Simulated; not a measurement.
# TiS2Tm, PBE +U: a self-consistent calculation at fixed positions

Program: an electronic-structure code (development build), plane waves with its own PAW datasets. The cell is a known structure type with other elements put in, at an estimated volume. It was generated, and needn't be a real material.

## Input

Lengths are in Å, energies in eV and positions fractional. Keys for the starting density, mixing and convergence are left out.

```yaml
crystal:
  lattice:
    - [1.80939946, 3.13396984, 0.0]
    - [-1.80939946, 3.13396984, 0.0]
    - [0.0, 0.0, 6.4737688]
  atoms:
    - { symbol: Ti, position: [0.0, 0.0, 0.0] }
    - { symbol: S, position: [0.33333, 0.33334, 0.238] }
    - { symbol: S, position: [0.66667, 0.66666, 0.762] }
    - { symbol: Tm, position: [0.0, 0.0, 0.5] }
kpoints:
  mp_grid: { grid: [6, 6, 3], shift: [0.0, 0.0, 0.5] }
magnetization:
  spin_polarized: true
scf:
  occupations: { method: fermi_dirac, width: 0.022 }
hamiltonian:
  pseudopotentials: { kind: paw }
  xc: pbe
  hubbard:
    projectors: all-electron-ortho-atomic
    sites: [{ species: Ti, l: d, u_eff: 1.3 }]
basis:
  ecutwfc: 420
```

## Result

- Free energy: -17220.4042 eV per cell, -4305.1010 eV per atom (its zero depends on the PAW datasets)
- Energy extrapolated to zero smearing: -17220.3957 eV per cell
- Valence electrons: 47
- k-points at the start of the run: 56 (the crystal's symmetry wasn't imposed)
- Spin: collinear
- Total spin moment of the cell: about -0.4 μB

Electrons near each atom are the smooth valence density's integral over a sphere (radii in Å: Ti 1.40, S 1.32, Tm 1.40). The spheres may overlap, only waves up to 11 Å⁻¹ are summed, and the values aren't ionic charges. The spin moments are the program's own, from other spheres that don't overlap.

| Atom | Electrons | Spin moment, μB |
|---|---|---|
| Ti 1 | 10.86 | -1.16 |
| S 2 | 5.53 | 0.01 |
| S 3 | 5.53 | 0.01 |
| Tm 4 | 21.05 | 1.22 |

Eigenvalues of the Hubbard occupation matrices (spin up; spin down):

- Ti 1 3d: 0.06 0.07 0.17 0.18 0.18; 0.20 0.21 0.43 0.55 0.78

Long-wave Fourier components of the smooth valence density, as its integral over the cell times exp(-iG·r), in electrons:

| h k l | d, Å | Re | Im |
|---|---|---|---|
| 0 0 1 | 6.474 | -9.49 | 0.00 |
| 0 0 2 | 3.237 | 18.1 | 0.00 |
| 0 1 0 | 3.134 | 20.9 | 0.00 |
| 1 0 0 | 3.134 | 20.9 | 0.00 |
| 1 1 0 | 3.134 | 20.9 | 0.00 |
| 0 1 1 | 2.821 | -12.5 | 0.00 |
| 0 1 -1 | 2.821 | -4.36 | 0.00 |
| 1 0 1 | 2.821 | -12.6 | 0.00 |
| 1 0 -1 | 2.821 | -4.36 | 0.00 |
| 1 1 1 | 2.821 | -4.36 | 0.00 |
| 1 1 -1 | 2.821 | -12.6 | 0.00 |
| 0 1 2 | 2.252 | 19.6 | 0.00 |
| 0 1 -2 | 2.252 | 20.0 | 0.00 |
| 1 0 2 | 2.252 | 19.5 | 0.00 |

This state isn't known to be the ground state. An open f shell has many self-consistent states, and a run often ends in a higher one.
